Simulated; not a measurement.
# Zn2Pd2, HSE06: a self-consistent calculation at fixed positions

Program: an electronic-structure code (development build), plane waves with its own PAW datasets. The cell is strained, with displaced atoms. It was generated, and needn't be a real material.

## Input

Lengths are in Å, energies in eV and positions fractional. Keys for the starting density, mixing and convergence are left out.

```yaml
crystal:
  lattice:
    - [3.918365, -0.03921, -0.022946]
    - [-0.03921, 3.916208, 0.035278]
    - [-0.018726, 0.02879, 3.306883]
  atoms:
    - { symbol: Zn, position: [0.999583, 0.511261, 0.495654], spin: 0.0 }
    - { symbol: Zn, position: [0.524945, 0.996545, 0.503272], spin: 0.0 }
    - { symbol: Pd, position: [0.996061, 0.019309, 0.999665], spin: 1.0 }
    - { symbol: Pd, position: [0.499136, 0.496096, 0.007258], spin: 1.0 }
kpoints:
  mp_grid: { grid: [3, 3, 3], shift: [0, 0, 0] }
magnetization:
  spin_polarized: true
scf:
  occupations: { method: gaussian, width: 0.281 }
hamiltonian:
  pseudopotentials: { kind: paw }
  xc: hse06
basis:
  ecutwfc: 420
```

## Result

The hybrid ran on the mesh above. Its free energy and density were then corrected to a 5×5×5 mesh, by adding the change that a PBE run showed between the two meshes.

- Free energy: -20590.8023 eV per cell, -5147.7006 eV per atom (its zero depends on the PAW datasets)
- Valence electrons: 60
- k-points at the start of the run: 14
- Spin: collinear, with every site's spin moment under 0.01 μB

Electrons near each atom are the smooth valence density's integral over a sphere (radii in Å: Zn 1.40, Pd 1.40). The spheres may overlap, only waves up to 11 Å⁻¹ are summed, and the values aren't ionic charges.

| Atom | Electrons |
|---|---|
| Zn 1 | 11.73 |
| Zn 2 | 11.75 |
| Pd 3 | 17.74 |
| Pd 4 | 17.75 |

Long-wave Fourier components of the smooth valence density, as its integral over the cell times exp(-iG·r), in electrons:

| h k l | d, Å | Re | Im |
|---|---|---|---|
| 1 0 0 | 3.918 | 0.11 | 1.80 |
| 0 1 0 | 3.915 | -0.08 | -1.13 |
| 0 0 1 | 3.306 | 7.34 | -0.61 |
| 1 -1 0 | 2.797 | 5.80 | 2.26 |
| 1 1 0 | 2.742 | 5.60 | 0.92 |
| 0 1 1 | 2.548 | -0.08 | -1.32 |
| 1 0 -1 | 2.541 | -0.06 | -1.13 |
| 1 0 1 | 2.513 | -0.11 | -0.90 |
| 0 1 -1 | 2.505 | -0.08 | -2.97 |
| 1 -1 -1 | 2.158 | 29.9 | 0.64 |
| 1 1 1 | 2.115 | 29.3 | -2.19 |
| 1 -1 1 | 2.114 | 29.1 | 0.01 |
| 1 1 -1 | 2.106 | 29.1 | -1.58 |
| 2 0 0 | 1.959 | 26.6 | -1.48 |

This state isn't known to be the ground state.
